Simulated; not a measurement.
# O8NbW2Li2, PBE: a self-consistent calculation at fixed positions

Program: an electronic-structure code (development build), plane waves with its own PAW datasets. The cell is a known structure type with other elements put in, then strained and with its atoms displaced. It was generated, and needn't be a real material.

## Input

Lengths are in Å, energies in eV and positions fractional. Keys for the starting density, mixing and convergence are left out.

```yaml
crystal:
  lattice:
    - [5.05946, 0.089897, -0.0511]
    - [2.585642, 5.245409, -0.043131]
    - [-0.170008, 2.249893, 5.672336]
  atoms:
    - { symbol: O, position: [0.037978, 0.236987, 0.92356] }
    - { symbol: O, position: [0.971283, 0.752958, 0.076212] }
    - { symbol: Nb, position: [0.50429, 0.991878, 0.001411] }
    - { symbol: W, position: [0.743138, 0.538998, 0.66176] }
    - { symbol: W, position: [0.260701, 0.467604, 0.330605] }
    - { symbol: O, position: [0.558273, 0.28449, 0.6631] }
    - { symbol: O, position: [0.461034, 0.710927, 0.336106] }
    - { symbol: O, position: [0.958152, 0.718367, 0.546175] }
    - { symbol: O, position: [0.049051, 0.269992, 0.466318] }
    - { symbol: O, position: [0.481462, 0.750441, 0.803048] }
    - { symbol: O, position: [0.508671, 0.248141, 0.19656] }
    - { symbol: Li, position: [0.973099, 0.067481, 0.262305] }
    - { symbol: Li, position: [0.017092, 0.932093, 0.73775] }
kpoints:
  mp_grid: { grid: [4, 4, 3], shift: [0.5, 0.5, 0.0] }
magnetization:
  spin_polarized: false
scf:
  occupations: { method: fermi_dirac }
  lower_state_search: "off"
hamiltonian:
  pseudopotentials: { kind: paw }
  xc: pbe
basis:
  ecutwfc: 420
```

## Result

- Free energy: -30277.8678 eV per cell, -2329.0668 eV per atom (its zero depends on the PAW datasets)
- Energy extrapolated to zero smearing: -30277.7477 eV per cell
- Valence electrons: 95
- k-points at the start of the run: 24
- Spin: not polarised

Electrons near each atom are the smooth valence density's integral over a sphere (radii in Å: O 0.95, Nb 1.40, W 1.40, Li 1.40). The spheres may overlap, only waves up to 11 Å⁻¹ are summed, and the values aren't ionic charges.

| Atom | Electrons |
|---|---|
| O 1 | 5.77 |
| O 2 | 5.81 |
| Nb 3 | 11.34 |
| W 4 | 13.32 |
| W 5 | 13.33 |
| O 6 | 5.70 |
| O 7 | 5.72 |
| O 8 | 5.75 |
| O 9 | 5.70 |
| O 10 | 5.78 |
| O 11 | 5.81 |
| Li 12 | 3.06 |
| Li 13 | 3.17 |

Long-wave Fourier components of the smooth valence density, as its integral over the cell times exp(-iG·r), in electrons:

| h k l | d, Å | Re | Im |
|---|---|---|---|
| 0 0 1 | 5.678 | -4.34 | 0.09 |
| 0 1 0 | 4.837 | -9.93 | 0.77 |
| 0 1 1 | 4.609 | 17.8 | 0.74 |
| 1 1 0 | 4.560 | -8.43 | -0.30 |
| 1 0 0 | 4.403 | -5.90 | 0.13 |
| 1 0 -1 | 3.887 | 9.27 | -1.43 |
| 1 1 1 | 3.811 | 11.6 | 0.46 |
| 1 1 -1 | 3.345 | -22.6 | 0.25 |
| 1 0 1 | 3.178 | -19.9 | 0.23 |
| 0 1 -1 | 3.155 | 20.6 | 0.07 |
| 0 1 2 | 2.969 | 11.3 | 0.40 |
| 0 0 2 | 2.839 | -2.08 | -1.05 |
| 1 2 1 | 2.838 | -17.9 | -0.24 |
| 1 -1 -1 | 2.790 | -17.6 | 1.01 |

This state isn't known to be the ground state.
